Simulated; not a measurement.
# Sr2V2O6, r2SCAN +U: a self-consistent calculation at fixed positions

Program: an electronic-structure code (development build), plane waves with its own PAW datasets. The cell matches entry 1512119 of the Crystallography Open Database, at 1.041 times its volume per atom.

## Input

Lengths are in Å, energies in eV and positions fractional. Keys for the starting density, mixing and convergence are left out.

```yaml
crystal:
  lattice:
    - [3.89201168, 3.89201168, 0.0]
    - [3.89201168, -3.89201168, 0.0]
    - [0.0, 0.0, 3.89201168]
  atoms:
    - { symbol: Sr, position: [0.0, 0.5, 0.5] }
    - { symbol: Sr, position: [0.5, 0.0, 0.5] }
    - { symbol: V, position: [0.0, 0.0, 0.0], spin: 2.0 }
    - { symbol: V, position: [0.5, 0.5, 0.0], spin: 2.0 }
    - { symbol: O, position: [0.25, 0.25, 0.0] }
    - { symbol: O, position: [0.75, 0.75, 0.0] }
    - { symbol: O, position: [0.25, 0.75, 0.0] }
    - { symbol: O, position: [0.75, 0.25, 0.0] }
    - { symbol: O, position: [0.0, 0.0, 0.5] }
    - { symbol: O, position: [0.5, 0.5, 0.5] }
kpoints:
  mp_grid: { grid: [3, 3, 5], shift: [0.5, 0.5, 0.5] }
magnetization:
  spin_polarized: true
scf:
  occupations: { method: fermi_dirac, width: 0.0402 }
hamiltonian:
  pseudopotentials: { kind: paw }
  xc: r2scan
  hubbard:
    projectors: all-electron-ortho-atomic
    sites: [{ species: V, l: d, u_eff: 2.42 }]
basis:
  ecutwfc: 500
```

## Result

- Free energy: -16366.1280 eV per cell, -1636.6128 eV per atom (its zero depends on the PAW datasets)
- Energy extrapolated to zero smearing: -16366.1279 eV per cell
- Valence electrons: 82
- k-points at the start of the run: 23 (the crystal's symmetry wasn't imposed)
- Spin: collinear
- Total spin moment of the cell: about 2.0 μB

Electrons near each atom are the smooth valence density's integral over a sphere (radii in Å: Sr 1.40, V 1.40, O 0.95). The spheres may overlap, only waves up to 11 Å⁻¹ are summed, and the values aren't ionic charges. The spin moments are the program's own, from other spheres that don't overlap.

| Atom | Electrons | Spin moment, μB |
|---|---|---|
| Sr 1 | 8.05 | 0.00 |
| Sr 2 | 8.05 | 0.00 |
| V 3 | 13.14 | 0.86 |
| V 4 | 13.14 | 0.86 |
| O 5 | 5.76 | -0.03 |
| O 6 | 5.76 | -0.03 |
| O 7 | 5.76 | -0.03 |
| O 8 | 5.76 | -0.03 |
| O 9 | 5.77 | -0.01 |
| O 10 | 5.77 | -0.01 |

Long-wave Fourier components of the smooth valence density, as its integral over the cell times exp(-iG·r), in electrons:

| h k l | d, Å | Re | Im |
|---|---|---|---|
| 1 1 0 | 3.892 | 17.2 | 0.00 |
| 0 0 1 | 3.892 | 17.2 | 0.00 |
| 1 -1 0 | 3.892 | 17.2 | 0.00 |
| 1 0 1 | 3.178 | -0.05 | 0.00 |
| 1 0 -1 | 3.178 | 0.05 | 0.00 |
| 1 1 1 | 2.752 | 15.0 | 0.00 |
| 1 1 -1 | 2.752 | 14.9 | 0.00 |
| 2 0 0 | 2.752 | 14.9 | 0.00 |
| 0 2 0 | 2.752 | 15.0 | 0.00 |
| 1 -1 1 | 2.752 | 14.9 | 0.00 |
| 1 -1 -1 | 2.752 | 15.0 | 0.00 |
| 1 2 0 | 2.462 | -0.06 | 0.00 |
| 1 -2 0 | 2.462 | 0.06 | 0.00 |
| 2 1 0 | 2.462 | -0.06 | 0.00 |

This state isn't known to be the ground state.
